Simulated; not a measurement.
# Ca2H2I2, PBE: a self-consistent calculation at fixed positions

Program: an electronic-structure code (development build), plane waves with its own PAW datasets. The cell matches entry 9009167 of the Crystallography Open Database, at 0.975 times its volume per atom.

## Input

Lengths are in Å, energies in eV and positions fractional. Keys for the starting density, mixing and convergence are left out.

```yaml
crystal:
  lattice:
    - [4.03666, 0.0, 0.0]
    - [0.0, 4.03666, 0.0]
    - [0.0, 0.0, 8.86558]
  atoms:
    - { symbol: Ca, position: [0.0, 0.5, 0.16] }
    - { symbol: Ca, position: [0.5, 0.0, 0.84] }
    - { symbol: H, position: [0.0, 0.0, 0.0] }
    - { symbol: H, position: [0.5, 0.5, 0.0] }
    - { symbol: I, position: [0.0, 0.5, 0.675] }
    - { symbol: I, position: [0.5, 0.0, 0.325] }
kpoints:
  mp_grid: { grid: [5, 5, 2], shift: [0.5, 0.5, 0.0] }
magnetization:
  spin_polarized: false
scf:
  occupations: { method: fermi_dirac }
  lower_state_search: "off"
hamiltonian:
  pseudopotentials: { kind: paw }
  xc: pbe
basis:
  ecutwfc: 420
```

## Result

- Free energy: -18697.7982 eV per cell, -3116.2997 eV per atom (its zero depends on the PAW datasets)
- Energy extrapolated to zero smearing: -18697.7982 eV per cell
- Valence electrons: 56
- k-points at the start of the run: 12
- Spin: not polarised

Electrons near each atom are the smooth valence density's integral over a sphere (radii in Å: Ca 1.40, H 0.66, I 1.40). The spheres may overlap, only waves up to 11 Å⁻¹ are summed, and the values aren't ionic charges.

| Atom | Electrons |
|---|---|
| Ca 1 | 8.35 |
| Ca 2 | 8.35 |
| H 3 | 0.63 |
| H 4 | 0.63 |
| I 5 | 15.16 |
| I 6 | 15.16 |

Long-wave Fourier components of the smooth valence density, as its integral over the cell times exp(-iG·r), in electrons:

| h k l | d, Å | Re | Im |
|---|---|---|---|
| 0 0 1 | 8.866 | -2.66 | 0.00 |
| 0 0 2 | 4.433 | -19.6 | 0.00 |
| 0 1 1 | 3.674 | 0.00 | -10.2 |
| 0 1 -1 | 3.674 | 0.00 | 10.2 |
| 1 0 1 | 3.674 | 0.00 | 10.2 |
| 1 0 -1 | 3.674 | 0.00 | -10.2 |
| 0 1 2 | 2.985 | 0.00 | 26.4 |
| 0 1 -2 | 2.985 | 0.00 | -26.4 |
| 1 0 2 | 2.985 | 0.00 | -26.4 |
| 1 0 -2 | 2.985 | 0.00 | 26.4 |
| 0 0 3 | 2.955 | 10.2 | 0.00 |
| 1 1 0 | 2.854 | -28.5 | 0.00 |
| 1 -1 0 | 2.854 | -28.5 | 0.00 |
| 1 1 1 | 2.717 | 4.30 | 0.00 |

This state isn't known to be the ground state.
